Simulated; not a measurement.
# Nb3Mn3Hg3, PBE: a self-consistent calculation at fixed positions

Program: an electronic-structure code (development build), plane waves with its own PAW datasets. The cell is a known structure type with other elements put in, then strained and with its atoms displaced. It was generated, and needn't be a real material.

## Input

Lengths are in Å, energies in eV and positions fractional. Keys for the starting density, mixing and convergence are left out.

```yaml
crystal:
  lattice:
    - [6.895758, 0.009202, -0.004546]
    - [-3.43991, 5.955901, 0.000501]
    - [-0.002524, -0.001136, 3.807429]
  atoms:
    - { symbol: Nb, position: [0.576409, 0.994243, 0.511172] }
    - { symbol: Nb, position: [0.407717, 0.415433, 0.511709] }
    - { symbol: Nb, position: [0.010291, 0.587413, 0.50936] }
    - { symbol: Mn, position: [0.254441, 0.002354, 0.992929] }
    - { symbol: Mn, position: [0.742457, 0.735171, 0.006079] }
    - { symbol: Mn, position: [0.999957, 0.259094, 0.993928] }
    - { symbol: Hg, position: [0.331257, 0.65493, 0.982599] }
    - { symbol: Hg, position: [0.666542, 0.338711, 0.987586] }
    - { symbol: Hg, position: [0.99166, 0.995916, 0.5049] }
kpoints:
  mp_grid: { grid: [3, 3, 5], shift: [0.0, 0.0, 0.5] }
magnetization:
  spin_polarized: false
scf:
  occupations: { method: fermi_dirac }
  lower_state_search: "off"
hamiltonian:
  pseudopotentials: { kind: paw }
  xc: pbe
basis:
  ecutwfc: 420
```

## Result

- Free energy: -66787.2258 eV per cell, -7420.8029 eV per atom (its zero depends on the PAW datasets)
- Energy extrapolated to zero smearing: -66786.9849 eV per cell
- Valence electrons: 144
- k-points at the start of the run: 23
- Spin: not polarised

Electrons near each atom are the smooth valence density's integral over a sphere (radii in Å: Nb 1.40, Mn 1.40, Hg 1.40). The spheres may overlap, only waves up to 11 Å⁻¹ are summed, and the values aren't ionic charges.

| Atom | Electrons |
|---|---|
| Nb 1 | 11.11 |
| Nb 2 | 11.17 |
| Nb 3 | 11.14 |
| Mn 4 | 14.46 |
| Mn 5 | 14.53 |
| Mn 6 | 14.53 |
| Hg 7 | 19.12 |
| Hg 8 | 19.05 |
| Hg 9 | 19.02 |

Long-wave Fourier components of the smooth valence density, as its integral over the cell times exp(-iG·r), in electrons:

| h k l | d, Å | Re | Im |
|---|---|---|---|
| 1 0 0 | 5.976 | 4.84 | -0.84 |
| 1 -1 0 | 5.962 | 5.87 | 0.86 |
| 0 1 0 | 5.960 | 2.16 | 0.39 |
| 0 0 1 | 3.807 | 24.7 | 5.48 |
| 2 -1 0 | 3.448 | 20.4 | 9.74 |
| 1 1 0 | 3.447 | 19.2 | -7.58 |
| 1 -2 0 | 3.439 | 19.0 | -10.3 |
| 1 0 -1 | 3.213 | -12.2 | 1.23 |
| 1 -1 -1 | 3.210 | -9.22 | 0.16 |
| 0 1 -1 | 3.209 | -13.6 | -0.47 |
| 1 0 1 | 3.209 | -9.51 | -0.50 |
| 0 1 1 | 3.208 | -12.5 | -2.00 |
| 1 -1 1 | 3.208 | -10.0 | -2.75 |
| 2 0 0 | 2.988 | 2.50 | 0.51 |

This state isn't known to be the ground state.
